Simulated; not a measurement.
# Ti2Cd, HSE06: a self-consistent calculation at fixed positions

Program: an electronic-structure code (development build), plane waves with its own PAW datasets. The cell is strained, with displaced atoms. It was generated, and needn't be a real material.

## Input

Lengths are in Å, energies in eV and positions fractional. Keys for the starting density, mixing and convergence are left out.

```yaml
crystal:
  lattice:
    - [-3.4e-05, 2.798479, -0.00104]
    - [2.79107, -3.4e-05, 0.021452]
    - [1.345277, 1.401659, -6.649141]
  atoms:
    - { symbol: Ti, position: [0.2911, 0.335262, 0.328897], spin: 1.0 }
    - { symbol: Ti, position: [0.665601, 0.721952, 0.654385], spin: 1.0 }
    - { symbol: Cd, position: [0.023307, 0.000499, 0.978808], spin: 0.0 }
kpoints:
  mp_grid: { grid: [7, 7, 3], shift: [0, 0, 0] }
magnetization:
  spin_polarized: true
scf:
  occupations: { method: fermi_dirac }
hamiltonian:
  pseudopotentials: { kind: paw }
  xc: hse06
basis:
  ecutwfc: 420
```

## Result

- Free energy: -13256.1525 eV per cell, -4418.7175 eV per atom (its zero depends on the PAW datasets)
- Energy extrapolated to zero smearing: -13256.1253 eV per cell
- Valence electrons: 44
- k-points at the start of the run: 74
- Spin: collinear
- Total spin moment of the cell: about 0.3 μB

Electrons near each atom are the smooth valence density's integral over a sphere (radii in Å: Ti 1.40, Cd 1.40). The spheres may overlap, only waves up to 11 Å⁻¹ are summed, and the values aren't ionic charges. The spin moments are the program's own, from other spheres that don't overlap.

| Atom | Electrons | Spin moment, μB |
|---|---|---|
| Ti 1 | 10.86 | 0.84 |
| Ti 2 | 10.90 | -0.61 |
| Cd 3 | 19.08 | 0.00 |

Long-wave Fourier components of the smooth valence density, as its integral over the cell times exp(-iG·r), in electrons:

| h k l | d, Å | Re | Im |
|---|---|---|---|
| 0 0 1 | 6.659 | 6.95 | 1.84 |
| 0 0 2 | 3.329 | 6.87 | 3.05 |
| 0 1 0 | 2.740 | 8.08 | 0.78 |
| 1 0 1 | 2.739 | 4.95 | -1.63 |
| 1 0 0 | 2.738 | 7.44 | -2.54 |
| 0 1 1 | 2.723 | 4.35 | 2.69 |
| 0 1 -1 | 2.379 | 22.1 | -4.12 |
| 1 0 2 | 2.368 | 22.2 | 4.06 |
| 1 0 -1 | 2.366 | 22.0 | -2.10 |
| 0 1 2 | 2.347 | 21.9 | 2.00 |
| 0 0 3 | 2.220 | 20.2 | 5.74 |
| 1 -1 0 | 1.976 | 18.0 | 1.64 |
| 1 1 1 | 1.976 | 18.2 | -0.06 |
| 0 1 -2 | 1.942 | 2.56 | -0.63 |

This state isn't known to be the ground state.
